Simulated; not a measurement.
# HfLi2F6, PBEsol: a self-consistent calculation at fixed positions

Program: an electronic-structure code (development build), plane waves with its own PAW datasets. The cell is a known structure type with other elements put in, at an estimated volume, with no exact symmetry. It was generated, and needn't be a real material.

## Input

Lengths are in Å, energies in eV and positions fractional. Keys for the starting density, mixing and convergence are left out.

```yaml
crystal:
  lattice:
    - [2.44843614, 4.25700576, -0.02569377]
    - [-2.48515234, 4.27820412, -0.04180616]
    - [0.0150438, -0.03638656, 4.5710434]
  atoms:
    - { symbol: Hf, position: [0.993046, 0.000443, 0.994665] }
    - { symbol: Li, position: [0.326078, 0.372696, 0.491618] }
    - { symbol: Li, position: [0.6577, 0.653458, 0.492463] }
    - { symbol: F, position: [0.039249, 0.301624, 0.259202] }
    - { symbol: F, position: [0.684306, 0.01177, 0.273894] }
    - { symbol: F, position: [0.343875, 0.656034, 0.262533] }
    - { symbol: F, position: [0.671313, 0.318329, 0.759912] }
    - { symbol: F, position: [0.349747, 0.991946, 0.719729] }
    - { symbol: F, position: [0.994859, 0.686353, 0.763027] }
kpoints:
  mp_grid: { grid: [4, 4, 4], shift: [0.0, 0.0, 0.0] }
magnetization:
  spin_polarized: false
scf:
  occupations: { method: methfessel_paxton, width: 0.067 }
  lower_state_search: "off"
hamiltonian:
  pseudopotentials: { kind: paw }
  xc: pbesol
basis:
  ecutwfc: 420
```

## Result

- Free energy: -20820.2804 eV per cell, -2313.3645 eV per atom (its zero depends on the PAW datasets)
- Energy extrapolated to zero smearing: -20820.2804 eV per cell
- Valence electrons: 74
- k-points at the start of the run: 36
- Spin: not polarised

Electrons near each atom are the smooth valence density's integral over a sphere (radii in Å: Hf 1.40, Li 1.40, F 0.96). The spheres may overlap, only waves up to 11 Å⁻¹ are summed, and the values aren't ionic charges.

| Atom | Electrons |
|---|---|
| Hf 1 | 24.72 |
| Li 2 | 3.96 |
| Li 3 | 3.66 |
| F 4 | 6.76 |
| F 5 | 6.75 |
| F 6 | 6.76 |
| F 7 | 6.78 |
| F 8 | 6.72 |
| F 9 | 6.81 |

Long-wave Fourier components of the smooth valence density, as its integral over the cell times exp(-iG·r), in electrons:

| h k l | d, Å | Re | Im |
|---|---|---|---|
| 0 0 1 | 4.571 | 14.5 | 0.38 |
| 0 1 0 | 4.287 | 19.8 | -0.65 |
| 1 1 0 | 4.267 | 20.0 | 2.33 |
| 1 0 0 | 4.255 | 18.0 | 0.35 |
| 0 1 -1 | 3.148 | 19.7 | -1.35 |
| 1 1 -1 | 3.144 | 20.1 | 1.37 |
| 1 0 -1 | 3.118 | 22.4 | 1.49 |
| 1 0 1 | 3.111 | 19.1 | 2.03 |
| 0 1 1 | 3.106 | 16.7 | 0.93 |
| 1 1 1 | 3.095 | 19.3 | 1.66 |
| 1 2 0 | 2.474 | 3.78 | 0.41 |
| 1 -1 0 | 2.467 | 6.16 | 2.62 |
| 2 1 0 | 2.455 | 2.07 | 3.66 |
| 0 0 2 | 2.285 | -9.38 | 3.49 |

This state isn't known to be the ground state.
